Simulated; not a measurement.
# YPd2Sn, PBE: a self-consistent calculation at fixed positions

Program: an electronic-structure code (development build), plane waves with its own PAW datasets. The cell is strained, with displaced atoms. It was generated, and needn't be a real material.

## Input

Lengths are in Å, energies in eV and positions fractional. Keys for the starting density, mixing and convergence are left out.

```yaml
crystal:
  lattice:
    - [-0.001855, 3.336772, 3.328307]
    - [3.342737, -0.002852, 3.329304]
    - [3.35168, 3.346711, -0.011794]
  atoms:
    - { symbol: "Y", position: [0.514567, 0.506577, 0.496828] }
    - { symbol: Pd, position: [0.258119, 0.238802, 0.255958] }
    - { symbol: Pd, position: [0.748618, 0.742761, 0.763643] }
    - { symbol: Sn, position: [0.002208, 0.999975, 0.990339] }
kpoints:
  mp_grid: { grid: [5, 5, 5], shift: [0.5, 0.5, 0.5] }
magnetization:
  spin_polarized: false
scf:
  occupations: { method: fermi_dirac }
  lower_state_search: "off"
hamiltonian:
  pseudopotentials: { kind: paw }
  xc: pbe
basis:
  ecutwfc: 420
```

## Result

- Free energy: -23821.9569 eV per cell, -5955.4892 eV per atom (its zero depends on the PAW datasets)
- Energy extrapolated to zero smearing: -23821.9248 eV per cell
- Valence electrons: 61
- k-points at the start of the run: 63
- Spin: not polarised

Electrons near each atom are the smooth valence density's integral over a sphere (radii in Å: Y 1.40, Pd 1.40, Sn 1.40). The spheres may overlap, only waves up to 11 Å⁻¹ are summed, and the values aren't ionic charges.

| Atom | Electrons |
|---|---|
| Y 1 | 9.02 |
| Pd 2 | 17.37 |
| Pd 3 | 17.37 |
| Sn 4 | 12.34 |

Long-wave Fourier components of the smooth valence density, as the integral over the cell of the density times exp(-iG·r), in electrons:

| h k l | d, Å | Re | Im |
|---|---|---|---|
| 0 0 1 | 3.871 | 3.72 | 0.42 |
| 0 1 0 | 3.857 | 3.42 | 0.31 |
| 1 0 0 | 3.856 | 2.28 | 0.50 |
| 1 1 1 | 3.853 | 2.92 | 1.23 |
| 0 1 1 | 3.348 | -10.5 | 0.51 |
| 1 0 1 | 3.343 | -10.4 | 2.09 |
| 1 1 0 | 3.335 | -10.5 | -1.85 |
| 1 1 2 | 2.368 | 28.6 | -1.27 |
| 1 0 -1 | 2.366 | 28.6 | -0.14 |
| 0 1 -1 | 2.365 | 28.5 | 1.60 |
| 1 -1 0 | 2.363 | 28.6 | -1.74 |
| 1 2 1 | 2.359 | 28.5 | 0.34 |
| 2 1 1 | 2.357 | 28.5 | -1.40 |
| 0 1 2 | 2.022 | 1.43 | 0.71 |

This state isn't known to be the ground state.
